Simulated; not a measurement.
# Cl6V2Pb2, PBE: a self-consistent calculation at fixed positions

Program: an electronic-structure code (development build), plane waves with its own PAW datasets. The cell is a known structure type with other elements put in, then strained and with its atoms displaced. It was generated, and needn't be a real material.

## Input

Lengths are in Å, energies in eV and positions fractional. Keys for the starting density, mixing and convergence are left out.

```yaml
crystal:
  lattice:
    - [4.045897, 0.010422, -0.058225]
    - [2.006177, -6.568467, -0.101586]
    - [0.149271, -0.115461, -10.581195]
  atoms:
    - { symbol: Cl, position: [0.883941, 0.190893, 0.734337] }
    - { symbol: Cl, position: [0.10487, 0.826273, 0.23709] }
    - { symbol: V, position: [0.23102, 0.519245, 0.765719] }
    - { symbol: V, position: [0.7534, 0.482667, 0.250947] }
    - { symbol: Cl, position: [0.617082, 0.700232, 0.95547] }
    - { symbol: Cl, position: [0.332783, 0.286551, 0.438216] }
    - { symbol: Cl, position: [0.334984, 0.279755, 0.052843] }
    - { symbol: Cl, position: [0.586545, 0.724774, 0.569152] }
    - { symbol: Pb, position: [0.02671, 0.002864, 0.009574] }
    - { symbol: Pb, position: [0.007353, 0.993212, 0.493286] }
kpoints:
  mp_grid: { grid: [5, 3, 2], shift: [0.0, 0.5, 0.5] }
magnetization:
  spin_polarized: false
scf:
  occupations: { method: fermi_dirac }
  lower_state_search: "off"
hamiltonian:
  pseudopotentials: { kind: paw }
  xc: pbe
basis:
  ecutwfc: 420
```

## Result

- Free energy: -36114.6353 eV per cell, -3611.4635 eV per atom (its zero depends on the PAW datasets)
- Energy extrapolated to zero smearing: -36114.1839 eV per cell
- Valence electrons: 96
- k-points at the start of the run: 15
- Spin: not polarised

Electrons near each atom are the smooth valence density's integral over a sphere (radii in Å: Cl 1.28, V 1.40, Pb 1.40). The spheres may overlap, only waves up to 11 Å⁻¹ are summed, and the values aren't ionic charges.

| Atom | Electrons |
|---|---|
| Cl 1 | 6.15 |
| Cl 2 | 6.20 |
| V 3 | 11.45 |
| V 4 | 11.47 |
| Cl 5 | 6.17 |
| Cl 6 | 6.17 |
| Cl 7 | 6.20 |
| Cl 8 | 6.19 |
| Pb 9 | 11.90 |
| Pb 10 | 11.87 |

Long-wave Fourier components of the smooth valence density, as its integral over the cell times exp(-iG·r), in electrons:

| h k l | d, Å | Re | Im |
|---|---|---|---|
| 0 0 1 | 10.576 | 1.50 | -1.43 |
| 0 1 0 | 6.572 | 0.51 | 0.01 |
| 0 1 1 | 5.638 | -1.63 | -1.28 |
| 0 1 -1 | 5.528 | -1.69 | 2.01 |
| 0 0 2 | 5.288 | 6.04 | -0.97 |
| 0 1 2 | 4.165 | 32.6 | -3.27 |
| 0 1 -2 | 4.076 | 30.0 | 3.73 |
| 1 0 0 | 3.872 | 14.6 | -4.09 |
| 1 1 0 | 3.860 | 16.9 | -4.15 |
| 1 1 1 | 3.666 | -10.5 | -1.09 |
| 1 0 1 | 3.661 | 8.52 | -2.96 |
| 1 0 -1 | 3.612 | -8.23 | -0.66 |
| 1 1 -1 | 3.587 | 9.35 | 0.19 |
| 0 0 3 | 3.525 | -0.01 | -2.35 |

This state isn't known to be the ground state.
